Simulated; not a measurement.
# As3CuCe2, r2SCAN: a self-consistent calculation at fixed positions

Program: an electronic-structure code (development build), plane waves with its own PAW datasets. The cell is disordered. It was generated, and needn't be a real material.

## Input

Lengths are in Å, energies in eV and positions fractional. Keys for the starting density, mixing and convergence are left out.

```yaml
crystal:
  lattice:
    - [5.607427, 0.348034, 0.771263]
    - [1.129449, 6.2059, 0.037307]
    - [-0.232305, -0.052177, 4.382819]
  atoms:
    - { symbol: As, position: [0.596356, 0.94783, 0.782279] }
    - { symbol: Cu, position: [0.069541, 0.91663, 0.909609] }
    - { symbol: Ce, position: [0.389259, 0.41331, 0.367338] }
    - { symbol: Ce, position: [0.885751, 0.488622, 0.900824] }
    - { symbol: As, position: [0.380089, 0.934948, 0.30575] }
    - { symbol: As, position: [0.885018, 0.107618, 0.434219] }
kpoints:
  mp_grid: { grid: [4, 3, 4], shift: [0.0, 0.0, 0.5] }
magnetization:
  spin_polarized: false
scf:
  occupations: { method: fermi_dirac }
  lower_state_search: standard
hamiltonian:
  pseudopotentials: { kind: paw }
  xc: r2scan
basis:
  ecutwfc: 500
```

## Result

- Free energy: -34404.1747 eV per cell, -5734.0291 eV per atom (its zero depends on the PAW datasets)
- Energy extrapolated to zero smearing: -34403.9186 eV per cell
- Valence electrons: 88
- k-points at the start of the run: 24
- Spin: not polarised

Electrons near each atom are the smooth valence density's integral over a sphere (radii in Å: As 1.40, Cu 1.40, Ce 1.40). The spheres may overlap, only waves up to 11 Å⁻¹ are summed, and the values aren't ionic charges.

| Atom | Electrons |
|---|---|
| As 1 | 14.10 |
| Cu 2 | 18.39 |
| Ce 3 | 9.30 |
| Ce 4 | 9.31 |
| As 5 | 14.12 |
| As 6 | 14.11 |

Long-wave Fourier components of the smooth valence density, as its integral over the cell times exp(-iG·r), in electrons:

| h k l | d, Å | Re | Im |
|---|---|---|---|
| 0 1 0 | 6.122 | 33.7 | 4.67 |
| 1 0 0 | 5.486 | 5.14 | -0.07 |
| 1 1 0 | 4.683 | 9.45 | -4.15 |
| 0 0 1 | 4.371 | 2.10 | 3.39 |
| 1 -1 0 | 3.671 | -5.27 | 0.73 |
| 0 1 -1 | 3.620 | 9.11 | 9.31 |
| 1 0 1 | 3.577 | -0.06 | 6.07 |
| 0 1 1 | 3.498 | -7.57 | 18.5 |
| 1 0 -1 | 3.280 | 21.9 | -11.3 |
| 1 1 1 | 3.275 | -8.46 | -7.23 |
| 1 1 -1 | 3.121 | 5.51 | 3.99 |
| 0 2 0 | 3.061 | 31.2 | 21.2 |
| 1 2 0 | 2.997 | 13.8 | -9.02 |
| 1 -1 1 | 2.931 | 3.06 | -17.2 |

This state isn't known to be the ground state.
